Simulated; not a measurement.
# Cu2Ir4S8, a composed functional: a self-consistent calculation at fixed positions

Program: an electronic-structure code (development build), plane waves with its own PAW datasets. The cell matches entry 9009941 of the Crystallography Open Database, at 1.047 times its volume per atom.

## Input

Lengths are in Å, energies in eV and positions fractional. Keys for the starting density, mixing and convergence are left out.

```yaml
crystal:
  lattice:
    - [0.0, 4.999067, 4.999067]
    - [4.999067, 0.0, 4.999067]
    - [4.999067, 4.999067, 0.0]
  atoms:
    - { symbol: Cu, position: [0.0, 0.0, 0.0] }
    - { symbol: Cu, position: [0.25, 0.25, 0.25] }
    - { symbol: Ir, position: [0.625, 0.625, 0.625] }
    - { symbol: Ir, position: [0.125, 0.625, 0.625] }
    - { symbol: Ir, position: [0.625, 0.625, 0.125] }
    - { symbol: Ir, position: [0.625, 0.125, 0.625] }
    - { symbol: S, position: [0.385, 0.385, 0.385] }
    - { symbol: S, position: [0.405, 0.865, 0.865] }
    - { symbol: S, position: [0.385, 0.385, 0.845] }
    - { symbol: S, position: [0.865, 0.405, 0.865] }
    - { symbol: S, position: [0.845, 0.385, 0.385] }
    - { symbol: S, position: [0.865, 0.865, 0.865] }
    - { symbol: S, position: [0.385, 0.845, 0.385] }
    - { symbol: S, position: [0.865, 0.865, 0.405] }
kpoints:
  mp_grid: { grid: [3, 3, 3], shift: [0.0, 0.0, 0.0] }
magnetization:
  spin_polarized: false
scf:
  occupations: { method: fermi_dirac }
  lower_state_search: "off"
hamiltonian:
  pseudopotentials: { kind: paw }
  xc: { exchange: b88, correlation: lda }
basis:
  ecutwfc: 420
```

## Result

- Free energy: -68972.8673 eV per cell, -4926.6334 eV per atom (its zero depends on the PAW datasets)
- Energy extrapolated to zero smearing: -68972.7353 eV per cell
- Valence electrons: 154
- k-points at the start of the run: 4
- Spin: not polarised

Electrons near each atom are the smooth valence density's integral over a sphere (radii in Å: Cu 1.40, Ir 1.40, S 1.32). The spheres may overlap, only waves up to 11 Å⁻¹ are summed, and the values aren't ionic charges.

| Atom | Electrons |
|---|---|
| Cu 1 | 18.64 |
| Cu 2 | 18.64 |
| Ir 3 | 16.17 |
| Ir 4 | 16.17 |
| Ir 5 | 16.17 |
| Ir 6 | 16.17 |
| S 7 | 5.55 |
| S 8 | 5.55 |
| S 9 | 5.55 |
| S 10 | 5.55 |
| S 11 | 5.55 |
| S 12 | 5.55 |
| S 13 | 5.55 |
| S 14 | 5.55 |

Long-wave Fourier components of the smooth valence density, as its integral over the cell times exp(-iG·r), in electrons:

| h k l | d, Å | Re | Im |
|---|---|---|---|
| 0 0 1 | 5.772 | -5.57 | 5.57 |
| 0 1 0 | 5.772 | -5.57 | 5.57 |
| 1 0 0 | 5.772 | -5.57 | 5.57 |
| 1 1 1 | 5.772 | -5.57 | -5.57 |
| 0 1 -1 | 3.535 | 31.5 | 0.00 |
| 1 0 -1 | 3.535 | 31.5 | 0.00 |
| 1 1 2 | 3.535 | 31.5 | 0.00 |
| 1 2 1 | 3.535 | 31.5 | 0.00 |
| 1 -1 0 | 3.535 | 31.5 | 0.00 |
| 2 1 1 | 3.535 | 31.5 | 0.00 |
| 0 1 2 | 3.015 | 28.3 | 28.3 |
| 0 2 1 | 3.015 | 28.3 | 28.3 |
| 1 0 2 | 3.015 | 28.3 | 28.3 |
| 1 1 -1 | 3.015 | 28.3 | -28.3 |

This state isn't known to be the ground state.
